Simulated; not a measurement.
# Ga2F6, a composed functional: a self-consistent calculation at fixed positions

Program: an electronic-structure code (development build), plane waves with its own PAW datasets. The cell is strained, with displaced atoms. It was generated, and needn't be a real material.

## Input

Lengths are in Å, energies in eV and positions fractional. Keys for the starting density, mixing and convergence are left out.

```yaml
crystal:
  lattice:
    - [5.013848, 0.000563, -0.001714]
    - [-2.506436, 4.342973, 0.001542]
    - [-2.508242, 1.448153, 4.331151]
  atoms:
    - { symbol: Ga, position: [0.000915, 0.051909, 0.952768] }
    - { symbol: Ga, position: [0.501951, 0.474143, 0.498135] }
    - { symbol: F, position: [0.135279, 0.667817, 0.222415] }
    - { symbol: F, position: [0.336688, 0.253934, 0.249775] }
    - { symbol: F, position: [0.745384, 0.862575, 0.265126] }
    - { symbol: F, position: [0.879002, 0.386703, 0.712265] }
    - { symbol: F, position: [0.651415, 0.739938, 0.787112] }
    - { symbol: F, position: [0.281199, 0.187388, 0.749359] }
kpoints:
  mp_grid: { grid: [5, 5, 4], shift: [0.0, 0.0, 0.0] }
magnetization:
  spin_polarized: false
scf:
  occupations: { method: cold, width: 0.0368 }
  lower_state_search: "off"
hamiltonian:
  pseudopotentials: { kind: paw }
  xc: { exchange: { rpbe: 0.4, slater: 0.6 }, correlation: pbe }
basis:
  ecutwfc: 420
```

## Result

- Free energy: -12209.8676 eV per cell, -1526.2334 eV per atom (its zero depends on the PAW datasets)
- Energy extrapolated to zero smearing: -12209.8676 eV per cell
- Valence electrons: 68
- k-points at the start of the run: 51
- Spin: not polarised

Electrons near each atom are the smooth valence density's integral over a sphere (radii in Å: Ga 1.40, F 0.96). The spheres may overlap, only waves up to 11 Å⁻¹ are summed, and the values aren't ionic charges.

| Atom | Electrons |
|---|---|
| Ga 1 | 13.56 |
| Ga 2 | 13.83 |
| F 3 | 6.70 |
| F 4 | 6.81 |
| F 5 | 6.71 |
| F 6 | 6.81 |
| F 7 | 6.72 |
| F 8 | 6.83 |

Long-wave Fourier components of the smooth valence density, as its integral over the cell times exp(-iG·r), in electrons:

| h k l | d, Å | Re | Im |
|---|---|---|---|
| 0 0 1 | 4.330 | 0.01 | 2.55 |
| 1 -1 -1 | 4.119 | 0.96 | 1.99 |
| 0 1 0 | 4.119 | -2.29 | -4.40 |
| 1 0 0 | 4.118 | 0.38 | -0.43 |
| 0 1 1 | 3.611 | 26.3 | 0.92 |
| 1 0 -1 | 3.611 | 24.1 | -3.28 |
| 1 -1 0 | 3.608 | 26.4 | 0.77 |
| 1 -1 -2 | 2.602 | 11.5 | -9.64 |
| 0 1 -1 | 2.600 | 8.90 | 1.48 |
| 1 0 1 | 2.600 | 9.83 | 0.64 |
| 1 1 0 | 2.508 | 0.33 | -0.01 |
| 1 -2 -1 | 2.507 | 2.03 | -0.88 |
| 2 -1 -1 | 2.507 | 6.43 | -0.36 |
| 1 0 -2 | 2.230 | 0.93 | 0.56 |

This state isn't known to be the ground state.
